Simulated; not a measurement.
# Cu2FeSnS4, a composed functional: a self-consistent calculation at fixed positions

Program: an electronic-structure code (development build), plane waves with its own PAW datasets. The cell is strained, with displaced atoms. It was generated, and needn't be a real material.

## Input

Lengths are in Å, energies in eV and positions fractional. Keys for the starting density, mixing and convergence are left out.

```yaml
crystal:
  lattice:
    - [-0.060714, 5.099183, -0.009245]
    - [5.526602, -0.060714, 0.120417]
    - [2.614439, 2.528333, -5.263227]
  atoms:
    - { symbol: Cu, position: [0.742785, 0.246009, 0.506155] }
    - { symbol: Cu, position: [0.253812, 0.746178, 0.483245] }
    - { symbol: Fe, position: [0.983111, 0.978408, 0.011892] }
    - { symbol: Sn, position: [0.488695, 0.499808, 0.010903] }
    - { symbol: S, position: [0.65789, 0.609343, 0.263878] }
    - { symbol: S, position: [0.441405, 0.897654, 0.720973] }
    - { symbol: S, position: [0.142697, 0.141021, 0.257592] }
    - { symbol: S, position: [0.895227, 0.349676, 0.729121] }
kpoints:
  mp_grid: { grid: [3, 2, 2], shift: [0, 0, 0] }
magnetization:
  spin_polarized: false
scf:
  occupations: { method: fermi_dirac }
hamiltonian:
  pseudopotentials: { kind: paw }
  xc:
    exchange: hjs_pbesol
    correlation: pbesol
    exx: { coeff: 0.176, omega: 0.173 }
basis:
  ecutwfc: 420
```

## Result

The hybrid ran on the mesh above. Its free energy and density were then corrected to a 4×4×4 mesh, by adding the change that a PBEsol run showed between the two meshes.

- Free energy: -27167.0242 eV per cell, -3395.8780 eV per atom (its zero depends on the PAW datasets)
- Valence electrons: 92
- k-points at the start of the run: 8
- Spin: not polarised

Electrons near each atom are the smooth valence density's integral over a sphere (radii in Å: Cu 1.40, Fe 1.40, Sn 1.40, S 1.32). The spheres may overlap, only waves up to 11 Å⁻¹ are summed, and the values aren't ionic charges.

| Atom | Electrons |
|---|---|
| Cu 1 | 19.42 |
| Cu 2 | 18.64 |
| Fe 3 | 15.54 |
| Sn 4 | 12.58 |
| S 5 | 5.63 |
| S 6 | 5.60 |
| S 7 | 5.59 |
| S 8 | 5.52 |

Long-wave Fourier components of the smooth valence density, as the integral over the cell of the density times exp(-iG·r), in electrons:

| h k l | d, Å | Re | Im |
|---|---|---|---|
| 0 0 1 | 5.315 | -11.1 | -3.00 |
| 0 1 0 | 4.990 | 3.11 | 0.29 |
| 0 1 1 | 4.814 | 5.56 | 3.08 |
| 1 0 1 | 4.602 | 1.25 | -0.79 |
| 1 0 0 | 4.592 | 1.51 | 1.90 |
| 1 -1 0 | 3.789 | -9.54 | 1.55 |
| 1 1 1 | 3.704 | -9.83 | 0.76 |
| 1 -1 1 | 3.133 | 47.7 | -11.7 |
| 1 1 0 | 3.079 | 46.7 | -6.13 |
| 0 1 -1 | 3.043 | 0.68 | 0.82 |
| 1 -1 -1 | 3.039 | 51.5 | 10.4 |
| 1 1 2 | 3.000 | 49.6 | 13.6 |
| 0 1 2 | 2.924 | -0.84 | 0.98 |
| 1 0 2 | 2.913 | 6.45 | -0.32 |

This state isn't known to be the ground state. Spin polarisation was switched off, and a magnetic state may lie much lower.
